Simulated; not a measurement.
# YCs3Ga6, PBE: a self-consistent calculation at fixed positions

Program: an electronic-structure code (development build), plane waves with its own PAW datasets. The cell is disordered. It was generated, and needn't be a real material.

## Input

Lengths are in Å, energies in eV and positions fractional. Keys for the starting density, mixing and convergence are left out.

```yaml
crystal:
  lattice:
    - [5.70605, -1.202757, -0.904989]
    - [0.623249, 6.589441, -0.145094]
    - [-0.673832, -0.748938, 7.337454]
  atoms:
    - { symbol: "Y", position: [0.371603, 0.959177, 0.763958] }
    - { symbol: Cs, position: [0.131705, 0.977656, 0.225853] }
    - { symbol: Ga, position: [0.101617, 0.249845, 0.919793] }
    - { symbol: Ga, position: [0.532482, 0.345548, 0.279032] }
    - { symbol: Ga, position: [0.153301, 0.505467, 0.196513] }
    - { symbol: Ga, position: [0.075634, 0.636165, 0.904097] }
    - { symbol: Ga, position: [0.727028, 0.212631, 0.041156] }
    - { symbol: Ga, position: [0.608447, 0.750853, 0.039367] }
    - { symbol: Cs, position: [0.789511, 0.765972, 0.543321] }
    - { symbol: Cs, position: [0.280707, 0.425811, 0.606484] }
kpoints:
  mp_grid: { grid: [3, 3, 3], shift: [0.0, 0.5, 0.5] }
magnetization:
  spin_polarized: false
scf:
  occupations: { method: fermi_dirac }
  lower_state_search: "off"
hamiltonian:
  pseudopotentials: { kind: paw }
  xc: pbe
basis:
  ecutwfc: 420
```

## Result

- Free energy: -43553.8632 eV per cell, -4355.3863 eV per atom (its zero depends on the PAW datasets)
- Energy extrapolated to zero smearing: -43553.7366 eV per cell
- Valence electrons: 116
- k-points at the start of the run: 14
- Spin: not polarised

Electrons near each atom are the smooth valence density's integral over a sphere (radii in Å: Y 1.40, Cs 1.40, Ga 1.40). The spheres may overlap, only waves up to 11 Å⁻¹ are summed, and the values aren't ionic charges.

| Atom | Electrons |
|---|---|
| Y 1 | 9.00 |
| Cs 2 | 6.82 |
| Ga 3 | 12.18 |
| Ga 4 | 11.98 |
| Ga 5 | 12.19 |
| Ga 6 | 12.13 |
| Ga 7 | 12.06 |
| Ga 8 | 11.81 |
| Cs 9 | 6.75 |
| Cs 10 | 6.80 |

Long-wave Fourier components of the smooth valence density, as its integral over the cell times exp(-iG·r), in electrons:

| h k l | d, Å | Re | Im |
|---|---|---|---|
| 0 0 1 | 7.133 | 35.1 | -8.02 |
| 0 1 0 | 6.497 | -13.4 | -4.97 |
| 1 0 0 | 5.699 | 3.00 | -11.6 |
| 0 1 -1 | 5.237 | 8.67 | -15.0 |
| 1 0 -1 | 5.078 | 1.99 | -5.68 |
| 1 -1 0 | 4.622 | -4.82 | 7.91 |
| 0 1 1 | 4.462 | -10.0 | 7.41 |
| 1 -1 -1 | 4.026 | -12.4 | 19.2 |
| 1 0 1 | 4.013 | 16.2 | 10.0 |
| 1 1 0 | 4.012 | -9.07 | 10.7 |
| 1 1 -1 | 3.976 | -15.0 | 8.45 |
| 1 -1 1 | 3.747 | -18.2 | 9.39 |
| 0 0 2 | 3.567 | 3.28 | -0.20 |
| 1 0 -2 | 3.408 | -3.33 | 11.9 |

This state isn't known to be the ground state.
